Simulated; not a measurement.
# Co8K4Zn2, r2SCAN: a self-consistent calculation at fixed positions

Program: an electronic-structure code (development build), plane waves with its own PAW datasets. The cell is a known structure type with other elements put in, then strained and with its atoms displaced. It was generated, and needn't be a real material.

## Input

Lengths are in Å, energies in eV and positions fractional. Keys for the starting density, mixing and convergence are left out.

```yaml
crystal:
  lattice:
    - [7.845157, 0.02813, 0.007196]
    - [0.022987, 6.39393, -0.023074]
    - [-2.004395, -0.028167, 5.807646]
  atoms:
    - { symbol: Co, position: [0.919252, 0.241, 0.088642] }
    - { symbol: Co, position: [0.086996, 0.75827, 0.890147] }
    - { symbol: Co, position: [0.361059, 0.247609, 0.067348] }
    - { symbol: Co, position: [0.641903, 0.753933, 0.918853] }
    - { symbol: K, position: [0.051904, 0.256811, 0.70262] }
    - { symbol: K, position: [0.954477, 0.747281, 0.293841] }
    - { symbol: Zn, position: [0.208888, 0.243783, 0.270753] }
    - { symbol: Zn, position: [0.789182, 0.744505, 0.704635] }
    - { symbol: Co, position: [0.262132, 0.483775, 0.505197] }
    - { symbol: Co, position: [0.732086, 0.011757, 0.500421] }
    - { symbol: Co, position: [0.741546, 0.493671, 0.518621] }
    - { symbol: Co, position: [0.262219, 0.987509, 0.507095] }
    - { symbol: K, position: [0.574463, 0.239984, 0.802145] }
    - { symbol: K, position: [0.427039, 0.752738, 0.221966] }
kpoints:
  mp_grid: { grid: [3, 3, 3], shift: [0.5, 0.0, 0.0] }
magnetization:
  spin_polarized: false
scf:
  occupations: { method: fermi_dirac }
  lower_state_search: "off"
hamiltonian:
  pseudopotentials: { kind: paw }
  xc: r2scan
basis:
  ecutwfc: 500
```

## Result

- Free energy: -53839.7502 eV per cell, -3845.6964 eV per atom (its zero depends on the PAW datasets)
- Energy extrapolated to zero smearing: -53838.9868 eV per cell
- Valence electrons: 196
- k-points at the start of the run: 14
- Spin: not polarised

Electrons near each atom are the smooth valence density's integral over a sphere (radii in Å: Co 1.39, K 1.40, Zn 1.40). The spheres may overlap, only waves up to 11 Å⁻¹ are summed, and the values aren't ionic charges.

| Atom | Electrons |
|---|---|
| Co 1 | 16.20 |
| Co 2 | 16.10 |
| Co 3 | 16.47 |
| Co 4 | 16.41 |
| K 5 | 8.04 |
| K 6 | 8.00 |
| Zn 7 | 12.53 |
| Zn 8 | 12.77 |
| Co 9 | 16.41 |
| Co 10 | 16.36 |
| Co 11 | 16.59 |
| Co 12 | 16.30 |
| K 13 | 8.02 |
| K 14 | 7.96 |

Long-wave Fourier components of the smooth valence density, as its integral over the cell times exp(-iG·r), in electrons:

| h k l | d, Å | Re | Im |
|---|---|---|---|
| 1 0 0 | 7.418 | 8.81 | -0.59 |
| 0 1 0 | 6.394 | 2.55 | -2.16 |
| 0 0 1 | 5.809 | -14.2 | 5.30 |
| 1 0 -1 | 5.530 | 25.4 | -1.32 |
| 1 1 0 | 4.854 | -25.6 | -0.52 |
| 1 -1 0 | 4.832 | 24.1 | -0.57 |
| 0 1 -1 | 4.315 | 26.4 | -0.10 |
| 0 1 1 | 4.284 | -22.4 | -4.00 |
| 1 1 -1 | 4.204 | 7.31 | 0.41 |
| 1 -1 -1 | 4.162 | -7.44 | 1.28 |
| 1 0 1 | 3.987 | -21.0 | -0.60 |
| 2 0 -1 | 3.724 | 30.1 | 3.63 |
| 2 0 0 | 3.709 | -45.9 | -1.41 |
| 1 -1 1 | 3.387 | 15.7 | -0.08 |

This state isn't known to be the ground state.
